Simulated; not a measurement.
# H4Pd6TiGe, r2SCAN: a self-consistent calculation at fixed positions

Program: an electronic-structure code (development build), plane waves with its own PAW datasets. The cell is a stack of two films. It was generated, and needn't be a real material.

## Input

Lengths are in Å, energies in eV and positions fractional. Keys for the starting density, mixing and convergence are left out.

```yaml
crystal:
  lattice:
    - [3.574407, 0.006529, 0.003485]
    - [1.78155, -3.075371, -0.009137]
    - [0.011395, 0.041077, 11.673337]
  atoms:
    - { symbol: H, position: [0.705742, 0.565549, 0.101048] }
    - { symbol: H, position: [0.022158, 0.885176, 0.228061] }
    - { symbol: H, position: [0.377863, 0.211716, 0.366045] }
    - { symbol: H, position: [0.700899, 0.53949, 0.497213] }
    - { symbol: Pd, position: [0.029171, 0.903929, 0.034053] }
    - { symbol: Pd, position: [0.355019, 0.224763, 0.164549] }
    - { symbol: Pd, position: [0.690234, 0.564451, 0.295968] }
    - { symbol: Pd, position: [0.032042, 0.888234, 0.425853] }
    - { symbol: Ti, position: [0.590228, 0.08576, 0.911233] }
    - { symbol: Ge, position: [0.907891, 0.439444, 0.702435] }
    - { symbol: Pd, position: [0.248184, 0.773386, 0.807497] }
    - { symbol: Pd, position: [0.590739, 0.086752, 0.595839] }
kpoints:
  mp_grid: { grid: [6, 6, 2], shift: [0.5, 0.5, 0.0] }
magnetization:
  spin_polarized: false
scf:
  occupations: { method: fermi_dirac }
  lower_state_search: "off"
hamiltonian:
  pseudopotentials: { kind: paw }
  xc: r2scan
basis:
  ecutwfc: 500
```

## Result

- Free energy: -48780.7582 eV per cell, -4065.0632 eV per atom (its zero depends on the PAW datasets)
- Energy extrapolated to zero smearing: -48780.6842 eV per cell
- Valence electrons: 138
- k-points at the start of the run: 36
- Spin: not polarised

Electrons near each atom are the smooth valence density's integral over a sphere (radii in Å: H 0.66, Pd 1.40, Ti 1.40, Ge 1.40). The spheres may overlap, only waves up to 11 Å⁻¹ are summed, and the values aren't ionic charges.

| Atom | Electrons |
|---|---|
| H 1 | 0.56 |
| H 2 | 0.55 |
| H 3 | 0.54 |
| H 4 | 0.55 |
| Pd 5 | 17.98 |
| Pd 6 | 17.67 |
| Pd 7 | 17.63 |
| Pd 8 | 17.52 |
| Ti 9 | 12.06 |
| Ge 10 | 13.63 |
| Pd 11 | 18.02 |
| Pd 12 | 17.60 |

Long-wave Fourier components of the smooth valence density, as its integral over the cell times exp(-iG·r), in electrons:

| h k l | d, Å | Re | Im |
|---|---|---|---|
| 0 0 1 | 11.673 | 2.27 | -0.27 |
| 0 0 2 | 5.837 | -8.78 | -1.37 |
| 0 0 3 | 3.891 | 3.49 | -5.12 |
| 1 0 0 | 3.096 | 3.58 | 1.75 |
| 1 1 0 | 3.086 | 8.06 | 11.5 |
| 0 1 0 | 3.079 | 18.4 | 5.75 |
| 1 0 1 | 2.997 | 0.66 | -13.6 |
| 1 0 -1 | 2.989 | -1.70 | -16.7 |
| 1 1 -1 | 2.985 | 6.56 | 1.37 |
| 1 1 1 | 2.982 | 0.59 | 7.55 |
| 0 1 -1 | 2.982 | 8.39 | -4.49 |
| 0 1 1 | 2.972 | 3.27 | 4.36 |
| 0 0 4 | 2.918 | -5.42 | -3.05 |
| 1 0 2 | 2.741 | 10.6 | 7.58 |

This state isn't known to be the ground state.
